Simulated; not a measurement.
# Ga6Tb2, r2SCAN: a self-consistent calculation at fixed positions

Program: an electronic-structure code (development build), plane waves with its own PAW datasets. The cell is strained, with displaced atoms. It was generated, and needn't be a real material.

## Input

Lengths are in Å, energies in eV and positions fractional. Keys for the starting density, mixing and convergence are left out.

```yaml
crystal:
  lattice:
    - [4.339692, 0.001352, -4.341067]
    - [0.002321, 4.338364, 0.000969]
    - [4.333672, 0.00329, 4.335047]
  atoms:
    - { symbol: Ga, position: [0.249839, 0.511572, 0.790809], spin: 0.0 }
    - { symbol: Ga, position: [0.700058, 0.489638, 0.272364], spin: 0.0 }
    - { symbol: Ga, position: [0.002807, 0.962265, 0.481306], spin: 0.0 }
    - { symbol: Ga, position: [0.49028, 0.010122, 0.067144], spin: 0.0 }
    - { symbol: Ga, position: [0.237496, 0.516806, 0.279683], spin: 0.0 }
    - { symbol: Ga, position: [0.754767, 0.516932, 0.767185], spin: 0.0 }
    - { symbol: Tb, position: [0.991362, 0.004774, 0.041195], spin: 6.0 }
    - { symbol: Tb, position: [0.503274, 0.989572, 0.514145], spin: -6.0 }
kpoints:
  mp_grid: { grid: [3, 4, 3], shift: [0.0, 0.5, 0.0] }
magnetization:
  spin_polarized: true
scf:
  occupations: { method: fermi_dirac, width: 0.0117 }
hamiltonian:
  pseudopotentials: { kind: paw }
  xc: r2scan
basis:
  ecutwfc: 500
```

## Result

- Free energy: -42658.9027 eV per cell, -5332.3628 eV per atom (its zero depends on the PAW datasets)
- Energy extrapolated to zero smearing: -42658.9025 eV per cell
- Valence electrons: 116
- k-points at the start of the run: 18
- Spin: collinear
- Total spin moment of the cell: about 0.0 μB

Electrons near each atom are the smooth valence density's integral over a sphere (radii in Å: Ga 1.40, Tb 1.40). The spheres may overlap, only waves up to 11 Å⁻¹ are summed, and the values aren't ionic charges. The spin moments are the program's own, from other spheres that don't overlap.

| Atom | Electrons | Spin moment, μB |
|---|---|---|
| Ga 1 | 11.87 | 0.00 |
| Ga 2 | 12.03 | 0.01 |
| Ga 3 | 12.00 | 0.00 |
| Ga 4 | 12.01 | 0.00 |
| Ga 5 | 12.00 | 0.00 |
| Ga 6 | 11.90 | 0.00 |
| Tb 7 | 16.80 | 6.08 |
| Tb 8 | 16.82 | -6.09 |

Long-wave Fourier components of the smooth valence density, as its integral over the cell times exp(-iG·r), in electrons:

| h k l | d, Å | Re | Im |
|---|---|---|---|
| 1 0 0 | 6.138 | -2.34 | -0.22 |
| 0 0 1 | 6.130 | -1.02 | -9.09 |
| 0 1 0 | 4.338 | 7.37 | 4.69 |
| 1 0 -1 | 4.338 | 9.14 | -1.87 |
| 1 0 1 | 4.337 | 7.55 | -0.07 |
| 1 1 0 | 3.543 | 3.05 | 2.67 |
| 0 1 1 | 3.543 | -2.77 | -11.1 |
| 1 -1 0 | 3.542 | 0.40 | -1.35 |
| 0 1 -1 | 3.539 | 0.26 | 3.33 |
| 2 0 0 | 3.069 | 6.61 | -4.76 |
| 1 1 1 | 3.069 | 6.12 | -5.84 |
| 1 -1 -1 | 3.068 | 5.71 | 3.92 |
| 1 1 -1 | 3.067 | 3.84 | 5.18 |
| 1 -1 1 | 3.065 | 5.17 | 0.26 |

This state isn't known to be the ground state. An open f shell has many self-consistent states, and a run often ends in a higher one.
